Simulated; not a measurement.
# LaI2, a composed functional: a self-consistent calculation at fixed positions

Program: an electronic-structure code (development build), plane waves with its own PAW datasets. The cell is a slab in vacuum. It was generated, and needn't be a real material.

## Input

Lengths are in Å, energies in eV and positions fractional. Keys for the starting density, mixing and convergence are left out.

```yaml
crystal:
  lattice:
    - [7.536367, 0.0, 0.0]
    - [0.83569, -3.846108, 0.0]
    - [0.0, 0.0, 14.929679]
  atoms:
    - { symbol: La, position: [0.103128, 0.986252, 0.206715] }
    - { symbol: I, position: [0.320737, 0.346538, 0.059985] }
    - { symbol: I, position: [0.8095, 0.580356, 0.121294] }
kpoints:
  mp_grid: { grid: [3, 5, 1], shift: [0.0, 0.5, 0.0] }
magnetization:
  spin_polarized: false
scf:
  occupations: { method: fermi_dirac }
  lower_state_search: "off"
hamiltonian:
  pseudopotentials: { kind: paw }
  xc: { exchange: r2scan, correlation: pbesol }
basis:
  ecutwfc: 500
```

## Result

- Free energy: -21353.3224 eV per cell, -7117.7741 eV per atom (its zero depends on the PAW datasets)
- Energy extrapolated to zero smearing: -21353.2867 eV per cell
- Valence electrons: 45
- k-points at the start of the run: 8
- Spin: not polarised

Electrons near each atom are the smooth valence density's integral over a sphere (radii in Å: La 1.40, I 1.40). The spheres may overlap, only waves up to 11 Å⁻¹ are summed, and the values aren't ionic charges.

| Atom | Electrons |
|---|---|
| La 1 | 8.12 |
| I 2 | 15.11 |
| I 3 | 15.13 |

Long-wave Fourier components of the smooth valence density, as its integral over the cell times exp(-iG·r), in electrons:

| h k l | d, Å | Re | Im |
|---|---|---|---|
| 0 0 1 | 14.930 | 30.4 | -27.5 |
| 0 0 2 | 7.465 | 4.45 | -30.9 |
| 1 0 0 | 7.364 | 6.05 | -4.89 |
| 1 0 1 | 6.605 | -0.39 | -11.8 |
| 1 0 -1 | 6.605 | -0.04 | 3.97 |
| 1 0 2 | 5.243 | -7.21 | -9.02 |
| 1 0 -2 | 5.243 | -11.3 | -0.86 |
| 0 0 3 | 4.977 | -8.65 | -18.1 |
| 1 0 3 | 4.123 | -7.96 | -5.09 |
| 1 0 -3 | 4.123 | -9.86 | -14.8 |
| 0 1 0 | 3.846 | -12.4 | -3.71 |
| 1 1 0 | 3.752 | -10.9 | 0.05 |
| 0 0 4 | 3.732 | -8.65 | -7.92 |
| 0 1 1 | 3.724 | -11.6 | 0.05 |

This state isn't known to be the ground state.
